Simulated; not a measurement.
# FeF6Rb2Cu, PBE: a self-consistent calculation at fixed positions

Program: an electronic-structure code (development build), plane waves with its own PAW datasets. The cell is disordered. It was generated, and needn't be a real material.

## Input

Lengths are in Å, energies in eV and positions fractional. Keys for the starting density, mixing and convergence are left out.

```yaml
crystal:
  lattice:
    - [6.001405, 0.629878, -0.572949]
    - [-0.089459, 6.048281, 0.957361]
    - [-0.522911, 0.601709, 4.660234]
  atoms:
    - { symbol: Fe, position: [0.077907, 0.592159, 0.576806] }
    - { symbol: F, position: [0.224277, 0.872799, 0.710608] }
    - { symbol: F, position: [0.65739, 0.051138, 0.62584] }
    - { symbol: F, position: [0.465382, 0.14055, 0.838202] }
    - { symbol: F, position: [0.804865, 0.181046, 0.180945] }
    - { symbol: F, position: [0.065497, 0.147965, 0.736585] }
    - { symbol: F, position: [0.882992, 0.910456, 0.56673] }
    - { symbol: Rb, position: [0.60679, 0.587483, 0.767739] }
    - { symbol: Rb, position: [0.250558, 0.24511, 0.247374] }
    - { symbol: Cu, position: [0.929773, 0.897209, 0.046032] }
kpoints:
  mp_grid: { grid: [3, 3, 4], shift: [0.0, 0.5, 0.5] }
magnetization:
  spin_polarized: false
scf:
  occupations: { method: fermi_dirac }
  lower_state_search: "off"
hamiltonian:
  pseudopotentials: { kind: paw }
  xc: pbe
basis:
  ecutwfc: 420
```

## Result

- Free energy: -22478.7227 eV per cell, -2247.8723 eV per atom (its zero depends on the PAW datasets)
- Energy extrapolated to zero smearing: -22478.4545 eV per cell
- Valence electrons: 95
- k-points at the start of the run: 18
- Spin: not polarised

Electrons near each atom are the smooth valence density's integral over a sphere (radii in Å: Fe 1.40, F 0.96, Rb 1.40, Cu 1.40). The spheres may overlap, only waves up to 11 Å⁻¹ are summed, and the values aren't ionic charges.

| Atom | Electrons |
|---|---|
| Fe 1 | 15.03 |
| F 2 | 6.61 |
| F 3 | 6.56 |
| F 4 | 6.57 |
| F 5 | 6.65 |
| F 6 | 6.63 |
| F 7 | 6.62 |
| Rb 8 | 7.52 |
| Rb 9 | 7.53 |
| Cu 10 | 18.16 |

Long-wave Fourier components of the smooth valence density, as its integral over the cell times exp(-iG·r), in electrons:

| h k l | d, Å | Re | Im |
|---|---|---|---|
| 1 0 0 | 5.898 | 27.1 | 3.56 |
| 0 1 0 | 5.823 | 23.6 | 4.52 |
| 1 1 0 | 4.454 | 5.27 | 27.2 |
| 0 0 1 | 4.426 | -1.32 | 20.4 |
| 0 1 1 | 4.184 | 4.86 | -2.86 |
| 1 0 -1 | 3.985 | -6.70 | 12.7 |
| 1 -1 0 | 3.890 | 9.29 | -3.59 |
| 1 -1 -1 | 3.606 | 14.3 | 2.06 |
| 1 1 1 | 3.247 | 13.7 | -4.43 |
| 1 0 1 | 3.217 | 4.77 | 4.14 |
| 0 1 -1 | 3.102 | 20.5 | -5.27 |
| 1 1 -1 | 3.042 | 6.75 | 0.04 |
| 2 0 0 | 2.949 | 9.99 | -1.65 |
| 0 2 0 | 2.912 | 5.95 | -7.94 |

This state isn't known to be the ground state.
